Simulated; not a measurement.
# Pt4V4, r2SCAN: a self-consistent calculation at fixed positions

Program: an electronic-structure code (development build), plane waves with its own PAW datasets. The cell is strained, with displaced atoms. It was generated, and needn't be a real material.

## Input

Lengths are in Å, energies in eV and positions fractional. Keys for the starting density, mixing and convergence are left out.

```yaml
crystal:
  lattice:
    - [7.911674, 0.057726, -0.0354]
    - [0.028863, 3.912587, 0.013958]
    - [-0.018025, 0.014214, 3.912004]
  atoms:
    - { symbol: Pt, position: [0.987744, 0.011834, 0.995018] }
    - { symbol: Pt, position: [0.513967, 0.020773, 0.064618] }
    - { symbol: Pt, position: [0.271726, 0.488056, 0.015867] }
    - { symbol: Pt, position: [0.725936, 0.507194, 0.029758] }
    - { symbol: V, position: [0.992577, 0.495844, 0.528646] }
    - { symbol: V, position: [0.495415, 0.533319, 0.494858] }
    - { symbol: V, position: [0.258425, 0.989045, 0.478643] }
    - { symbol: V, position: [0.741317, 0.993962, 0.49827] }
kpoints:
  mp_grid: { grid: [3, 5, 5], shift: [0.0, 0.0, 0.5] }
magnetization:
  spin_polarized: false
scf:
  occupations: { method: fermi_dirac }
  lower_state_search: "off"
hamiltonian:
  pseudopotentials: { kind: paw }
  xc: r2scan
basis:
  ecutwfc: 500
```

## Result

- Free energy: -61818.7360 eV per cell, -7727.3420 eV per atom (its zero depends on the PAW datasets)
- Energy extrapolated to zero smearing: -61818.6201 eV per cell
- Valence electrons: 124
- k-points at the start of the run: 38
- Spin: not polarised

Electrons near each atom are the smooth valence density's integral over a sphere (radii in Å: Pt 1.40, V 1.40). The spheres may overlap, only waves up to 11 Å⁻¹ are summed, and the values aren't ionic charges.

| Atom | Electrons |
|---|---|
| Pt 1 | 17.04 |
| Pt 2 | 17.39 |
| Pt 3 | 17.13 |
| Pt 4 | 17.26 |
| V 5 | 12.03 |
| V 6 | 12.45 |
| V 7 | 12.15 |
| V 8 | 12.32 |

Long-wave Fourier components of the smooth valence density, as its integral over the cell times exp(-iG·r), in electrons:

| h k l | d, Å | Re | Im |
|---|---|---|---|
| 1 0 0 | 7.911 | -6.05 | 2.92 |
| 2 0 0 | 3.955 | 0.78 | 0.82 |
| 0 1 0 | 3.912 | 0.08 | -0.23 |
| 0 0 1 | 3.912 | 12.5 | -8.61 |
| 1 1 0 | 3.527 | 1.59 | 0.38 |
| 1 0 -1 | 3.519 | -1.51 | -6.32 |
| 1 0 1 | 3.494 | -1.05 | 9.28 |
| 1 -1 0 | 3.486 | 3.38 | 3.39 |
| 2 1 0 | 2.802 | 8.45 | -2.29 |
| 2 0 -1 | 2.794 | 1.02 | -2.93 |
| 0 1 1 | 2.776 | -1.21 | -7.61 |
| 2 0 1 | 2.769 | -1.07 | -0.03 |
| 2 -1 0 | 2.761 | 7.98 | 0.04 |
| 0 1 -1 | 2.756 | -0.57 | -1.49 |

This state isn't known to be the ground state.
